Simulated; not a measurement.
# CoF2, PBE0: a self-consistent calculation at fixed positions

Program: an electronic-structure code (development build), plane waves with its own PAW datasets. The cell is a known structure type with other elements put in, at an estimated volume. It was generated, and needn't be a real material.

## Input

Lengths are in Å, energies in eV and positions fractional. Keys for the starting density, mixing and convergence are left out.

```yaml
crystal:
  lattice:
    - [2.855938, 0.0, 0.0]
    - [-1.427969, 2.473315, 0.0]
    - [0.0, -1.648874, 4.633333]
  atoms:
    - { symbol: Co, position: [0.0, 0.0, 0.0], spin: 3.0 }
    - { symbol: F, position: [0.58763, 0.17527, 0.7629], spin: 0.0 }
    - { symbol: F, position: [0.41237, 0.82473, 0.2371], spin: 0.0 }
kpoints:
  mp_grid: { grid: [7, 8, 4], shift: [0, 0, 0] }
magnetization:
  spin_polarized: true
scf:
  occupations: { method: fermi_dirac }
hamiltonian:
  pseudopotentials: { kind: paw }
  xc: pbe0
basis:
  ecutwfc: 420
```

## Result

- Free energy: -6741.8799 eV per cell, -2247.2933 eV per atom (its zero depends on the PAW datasets)
- Energy extrapolated to zero smearing: -6741.8799 eV per cell
- Valence electrons: 31
- k-points at the start of the run: 114
- Spin: collinear
- Total spin moment of the cell: about 3.0 μB

Electrons near each atom are the smooth valence density's integral over a sphere (radii in Å: Co 1.39, F 0.96). The spheres may overlap, only waves up to 11 Å⁻¹ are summed, and the values aren't ionic charges. The spin moments are the program's own, from other spheres that don't overlap.

| Atom | Electrons | Spin moment, μB |
|---|---|---|
| Co 1 | 16.88 | 2.61 |
| F 2 | 6.81 | 0.11 |
| F 3 | 6.81 | 0.11 |

Long-wave Fourier components of the smooth valence density, as the integral over the cell of the density times exp(-iG·r), in electrons:

| h k l | d, Å | Re | Im |
|---|---|---|---|
| 0 0 1 | 4.633 | 15.5 | 0.00 |
| 0 1 -1 | 2.435 | 2.87 | 0.00 |
| 1 0 0 | 2.435 | 2.87 | 0.00 |
| 1 -1 0 | 2.435 | 2.87 | 0.00 |
| 0 1 0 | 2.330 | 15.0 | 0.00 |
| 1 0 -1 | 2.330 | 15.0 | 0.00 |
| 1 -1 1 | 2.330 | 15.0 | 0.00 |
| 0 0 2 | 2.317 | 1.77 | 0.00 |
| 0 1 -2 | 2.015 | 4.96 | 0.00 |
| 1 0 1 | 2.015 | 4.96 | 0.00 |
| 1 -1 -1 | 2.015 | 4.96 | 0.00 |
| 0 1 1 | 1.848 | 15.8 | 0.00 |
| 1 0 -2 | 1.848 | 15.8 | 0.00 |
| 1 -1 2 | 1.848 | 15.8 | 0.00 |

This state isn't known to be the ground state. A hybrid can settle in a wrong state on a partly filled d or f shell, so these values are doubtful.
